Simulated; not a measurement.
# Os2Sb4, r2SCAN: a self-consistent calculation at fixed positions

Program: an electronic-structure code (development build), plane waves with its own PAW datasets. The cell matches entry 9009918 of the Crystallography Open Database, at 0.995 times its volume per atom.

## Input

Lengths are in Å, energies in eV and positions fractional. Keys for the starting density, mixing and convergence are left out.

```yaml
crystal:
  lattice:
    - [5.93131206, 0.0, 0.0]
    - [0.0, 6.6762827, 0.0]
    - [0.0, 0.0, 3.20561006]
  atoms:
    - { symbol: Os, position: [0.0, 0.0, 0.0] }
    - { symbol: Os, position: [0.5, 0.5, 0.5] }
    - { symbol: Sb, position: [0.1848, 0.3596, 0.0] }
    - { symbol: Sb, position: [0.8152, 0.6404, 0.0] }
    - { symbol: Sb, position: [0.6848, 0.1404, 0.5] }
    - { symbol: Sb, position: [0.3152, 0.8596, 0.5] }
kpoints:
  mp_grid: { grid: [3, 3, 6], shift: [0.5, 0.5, 0.5] }
magnetization:
  spin_polarized: false
scf:
  occupations: { method: fermi_dirac }
  lower_state_search: "off"
hamiltonian:
  pseudopotentials: { kind: paw }
  xc: r2scan
basis:
  ecutwfc: 500
```

## Result

- Free energy: -48792.0847 eV per cell, -8132.0141 eV per atom (its zero depends on the PAW datasets)
- Energy extrapolated to zero smearing: -48792.0822 eV per cell
- Valence electrons: 92
- k-points at the start of the run: 12
- Spin: not polarised

Electrons near each atom are the smooth valence density's integral over a sphere (radii in Å: Os 1.40, Sb 1.40). The spheres may overlap, only waves up to 11 Å⁻¹ are summed, and the values aren't ionic charges.

| Atom | Electrons |
|---|---|
| Os 1 | 15.07 |
| Os 2 | 15.07 |
| Sb 3 | 13.30 |
| Sb 4 | 13.30 |
| Sb 5 | 13.30 |
| Sb 6 | 13.30 |

Long-wave Fourier components of the smooth valence density, as its integral over the cell times exp(-iG·r), in electrons:

| h k l | d, Å | Re | Im |
|---|---|---|---|
| 1 1 0 | 4.434 | 13.0 | 0.00 |
| 1 -1 0 | 4.434 | 13.0 | 0.00 |
| 0 2 0 | 3.338 | 12.8 | 0.00 |
| 2 0 0 | 2.966 | -5.97 | 0.00 |
| 1 2 0 | 2.909 | 30.9 | 0.00 |
| 1 -2 0 | 2.909 | -30.9 | 0.00 |
| 0 1 1 | 2.890 | -4.26 | 0.00 |
| 0 1 -1 | 2.890 | -4.26 | 0.00 |
| 1 0 1 | 2.820 | 30.7 | 0.00 |
| 1 0 -1 | 2.820 | 30.7 | 0.00 |
| 2 1 0 | 2.710 | -18.3 | 0.00 |
| 2 -1 0 | 2.710 | 18.3 | 0.00 |
| 1 1 1 | 2.598 | -22.1 | 0.00 |
| 1 1 -1 | 2.598 | -22.1 | 0.00 |

This state isn't known to be the ground state.
